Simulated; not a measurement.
# Rh2ScP2, LDA with spin-orbit coupling: a self-consistent calculation at fixed positions

Program: an electronic-structure code (development build), plane waves with its own PAW datasets. The cell is a known structure type with other elements put in, then strained and with its atoms displaced. It was generated, and needn't be a real material.

## Input

Lengths are in Å, energies in eV and positions fractional. Keys for the starting density, mixing and convergence are left out.

```yaml
crystal:
  lattice:
    - [-0.03848, 3.713223, 0.058689]
    - [3.736509, -0.03848, 0.019243]
    - [1.82593, 1.766964, -4.394844]
  atoms:
    - { symbol: Rh, position: [0.757643, 0.214892, 0.490462], spin: 1, spin_axis: [0.35968, 0.34807, -0.86572] }
    - { symbol: Rh, position: [0.245159, 0.74354, 0.493738], spin: 1, spin_axis: [0.35968, 0.34807, -0.86572] }
    - { symbol: Sc, position: [0.011811, 0.982414, 0.985212] }
    - { symbol: P, position: [0.380637, 0.370698, 0.22971] }
    - { symbol: P, position: [0.661968, 0.602023, 0.743031] }
kpoints:
  mp_grid: { grid: [5, 5, 4], shift: [0.0, 0.5, 0.0] }
magnetization:
  noncollinear: true
  spin_orbit: true
scf:
  occupations: { method: fermi_dirac, width: 0.1449 }
hamiltonian:
  pseudopotentials: { kind: paw_fr }
  xc: lda
basis:
  ecutwfc: 420
```

## Result

- Free energy: -16105.4723 eV per cell, -3221.0945 eV per atom (its zero depends on the PAW datasets)
- Energy extrapolated to zero smearing: -16105.3899 eV per cell
- Valence electrons: 55
- k-points at the start of the run: 100
- Spin: spinor wavefunctions, with every site's spin moment under 0.01 μB

Electrons near each atom are the smooth valence density's integral over a sphere (radii in Å: Rh 1.40, Sc 1.40, P 1.39). The spheres may overlap, only waves up to 11 Å⁻¹ are summed, and the values aren't ionic charges.

| Atom | Electrons |
|---|---|
| Rh 1 | 17.48 |
| Rh 2 | 17.51 |
| Sc 3 | 9.88 |
| P 4 | 6.09 |
| P 5 | 6.34 |

Long-wave Fourier components of the smooth valence density, as its integral over the cell times exp(-iG·r), in electrons:

| h k l | d, Å | Re | Im |
|---|---|---|---|
| 0 0 1 | 4.432 | -18.6 | -0.54 |
| 1 0 0 | 3.463 | 5.15 | -0.14 |
| 0 1 0 | 3.456 | 5.76 | 0.77 |
| 0 1 1 | 3.429 | 1.43 | 0.46 |
| 1 0 1 | 3.385 | 2.72 | 0.28 |
| 1 -1 0 | 2.661 | -10.8 | 1.01 |
| 1 1 1 | 2.606 | -10.5 | -2.44 |
| 1 0 -1 | 2.348 | 5.37 | -1.08 |
| 0 1 -1 | 2.330 | 4.71 | -0.03 |
| 0 1 2 | 2.305 | 7.49 | 2.12 |
| 1 -1 -1 | 2.297 | 20.3 | -4.28 |
| 1 0 2 | 2.276 | 5.91 | 0.59 |
| 1 1 0 | 2.276 | 20.7 | 2.15 |
| 1 -1 1 | 2.266 | 20.8 | -1.88 |

This state isn't known to be the ground state.
